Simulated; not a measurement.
# Mo4Ga4, PBE: a self-consistent calculation at fixed positions

Program: an electronic-structure code (development build), plane waves with its own PAW datasets. The cell is a known structure type with other elements put in, then strained and with its atoms displaced. It was generated, and needn't be a real material.

## Input

Lengths are in Å, energies in eV and positions fractional. Keys for the starting density, mixing and convergence are left out.

```yaml
crystal:
  lattice:
    - [-0.003613, 3.553548, 0.045446]
    - [3.536201, -0.003613, 0.000143]
    - [1.765904, 1.651467, -9.546155]
  atoms:
    - { symbol: Mo, position: [0.168796, 0.206434, 0.617459] }
    - { symbol: Mo, position: [0.957704, 0.435952, 0.102216] }
    - { symbol: Mo, position: [0.61913, 0.105101, 0.878293] }
    - { symbol: Mo, position: [0.836727, 0.783564, 0.378782] }
    - { symbol: Ga, position: [0.343381, 0.351987, 0.306989] }
    - { symbol: Ga, position: [0.071417, 0.531589, 0.798995] }
    - { symbol: Ga, position: [0.400431, 0.907332, 0.210571] }
    - { symbol: Ga, position: [0.642943, 0.625756, 0.706568] }
kpoints:
  mp_grid: { grid: [5, 5, 2], shift: [0.5, 0.0, 0.5] }
magnetization:
  spin_polarized: false
scf:
  occupations: { method: fermi_dirac }
  lower_state_search: "off"
hamiltonian:
  pseudopotentials: { kind: paw }
  xc: pbe
basis:
  ecutwfc: 420
```

## Result

- Free energy: -34944.9486 eV per cell, -4368.1186 eV per atom (its zero depends on the PAW datasets)
- Energy extrapolated to zero smearing: -34944.8533 eV per cell
- Valence electrons: 108
- k-points at the start of the run: 25
- Spin: not polarised

Electrons near each atom are the smooth valence density's integral over a sphere (radii in Å: Mo 1.40, Ga 1.40). The spheres may overlap, only waves up to 11 Å⁻¹ are summed, and the values aren't ionic charges.

| Atom | Electrons |
|---|---|
| Mo 1 | 12.72 |
| Mo 2 | 12.49 |
| Mo 3 | 12.97 |
| Mo 4 | 12.77 |
| Ga 5 | 13.47 |
| Ga 6 | 14.02 |
| Ga 7 | 13.57 |
| Ga 8 | 13.72 |

Long-wave Fourier components of the smooth valence density, as its integral over the cell times exp(-iG·r), in electrons:

| h k l | d, Å | Re | Im |
|---|---|---|---|
| 0 0 1 | 9.567 | -0.12 | 1.13 |
| 0 0 2 | 4.783 | -31.5 | 3.13 |
| 1 0 0 | 3.509 | 0.40 | -2.21 |
| 0 1 0 | 3.477 | -11.1 | -2.41 |
| 0 1 1 | 3.477 | 1.25 | -12.2 |
| 1 0 1 | 3.477 | -9.08 | 10.0 |
| 0 0 3 | 3.189 | 3.30 | -1.87 |
| 1 0 -1 | 3.138 | 8.88 | -1.50 |
| 0 1 -1 | 3.093 | -3.32 | 4.84 |
| 0 1 2 | 3.092 | 5.00 | -3.76 |
| 1 0 2 | 3.070 | 2.46 | 3.25 |
| 1 0 -2 | 2.638 | 16.4 | 10.8 |
| 0 1 -2 | 2.597 | 10.4 | -8.71 |
| 0 1 3 | 2.597 | 8.97 | 19.6 |

This state isn't known to be the ground state.
